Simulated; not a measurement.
# Br4Ti2, PBEsol +U: a self-consistent calculation at fixed positions

Program: an electronic-structure code (development build), plane waves with its own PAW datasets. The cell matches entry 1535971 of the Crystallography Open Database, at 1.022 times its volume per atom.

## Input

Lengths are in Å, energies in eV and positions fractional. Keys for the starting density, mixing and convergence are left out.

```yaml
crystal:
  lattice:
    - [3.65551448, 0.0, 0.0]
    - [-1.82775724, 3.16577224, 0.0]
    - [0.0, 0.0, 13.07886469]
  atoms:
    - { symbol: Br, position: [0.3333, 0.6667, 0.125] }
    - { symbol: Br, position: [0.3333, 0.6667, 0.625] }
    - { symbol: Br, position: [0.6667, 0.3333, 0.375] }
    - { symbol: Br, position: [0.6667, 0.3333, 0.875] }
    - { symbol: Ti, position: [0.0, 0.0, 0.0], spin: 1, spin_axis: [0.0, 0.0, 1.0] }
    - { symbol: Ti, position: [0.0, 0.0, 0.5], spin: 1, spin_axis: [0.0, 0.0, 1.0] }
kpoints:
  mp_grid: { grid: [6, 6, 2], shift: [0.0, 0.0, 0.5] }
magnetization:
  noncollinear: true
  spin_orbit: false
scf:
  occupations: { method: methfessel_paxton, width: 0.0279 }
hamiltonian:
  pseudopotentials: { kind: paw }
  xc: pbesol
  hubbard:
    projectors: all-electron-ortho-atomic
    sites: [{ species: Ti, l: d, u_eff: 6.28 }]
basis:
  ecutwfc: 420
```

## Result

- Free energy: -15894.7403 eV per cell, -2649.1234 eV per atom (its zero depends on the PAW datasets)
- Energy extrapolated to zero smearing: -15894.7403 eV per cell
- Valence electrons: 52
- k-points at the start of the run: 21
- Spin: spinor wavefunctions
- Total spin moment of the cell: about (0.0, 0.0, 4.0) μB

Electrons near each atom are the smooth valence density's integral over a sphere (radii in Å: Br 1.40, Ti 1.40). The spheres may overlap, only waves up to 11 Å⁻¹ are summed, and the values aren't ionic charges. The spin moments are the program's own, under a smooth weight round each atom that overlaps its neighbours', so an atom can show some of a neighbour's spin and they needn't add up to the total.

| Atom | Electrons | Spin moment (x, y, z), μB |
|---|---|---|
| Br 1 | 6.19 | 0.00, 0.00, 0.01 |
| Br 2 | 6.19 | 0.00, 0.00, 0.01 |
| Br 3 | 6.19 | 0.00, 0.00, 0.01 |
| Br 4 | 6.19 | 0.00, 0.00, 0.01 |
| Ti 5 | 10.72 | 0.00, 0.00, 1.51 |
| Ti 6 | 10.72 | 0.00, 0.00, 1.51 |

Eigenvalues of the Hubbard occupation matrices (spin and orbital together):

- Ti 5 3d: 0.03 0.03 0.03 0.04 0.11 0.11 0.14 0.14 0.99 0.99
- Ti 6 3d: 0.03 0.03 0.03 0.04 0.11 0.11 0.14 0.14 0.99 0.99

Long-wave Fourier components of the smooth valence density, as its integral over the cell times exp(-iG·r), in electrons:

| h k l | d, Å | Re | Im |
|---|---|---|---|
| 0 0 2 | 6.539 | 20.9 | 0.00 |
| 0 0 4 | 3.270 | 2.30 | 0.00 |
| 0 1 0 | 3.166 | 8.76 | 0.00 |
| 1 0 0 | 3.166 | 8.76 | 0.00 |
| 1 -1 0 | 3.166 | 8.75 | 0.00 |
| 0 1 2 | 2.849 | 22.9 | 0.00 |
| 0 1 -2 | 2.849 | 4.97 | 0.00 |
| 1 0 2 | 2.849 | 4.97 | 0.00 |
| 1 0 -2 | 2.849 | 22.9 | 0.00 |
| 1 -1 2 | 2.849 | 22.9 | 0.00 |
| 1 -1 -2 | 2.849 | 4.97 | 0.00 |
| 0 1 4 | 2.274 | 14.4 | 0.00 |
| 0 1 -4 | 2.274 | 14.2 | 0.00 |
| 1 0 4 | 2.274 | 14.2 | 0.00 |

This state isn't known to be the ground state.
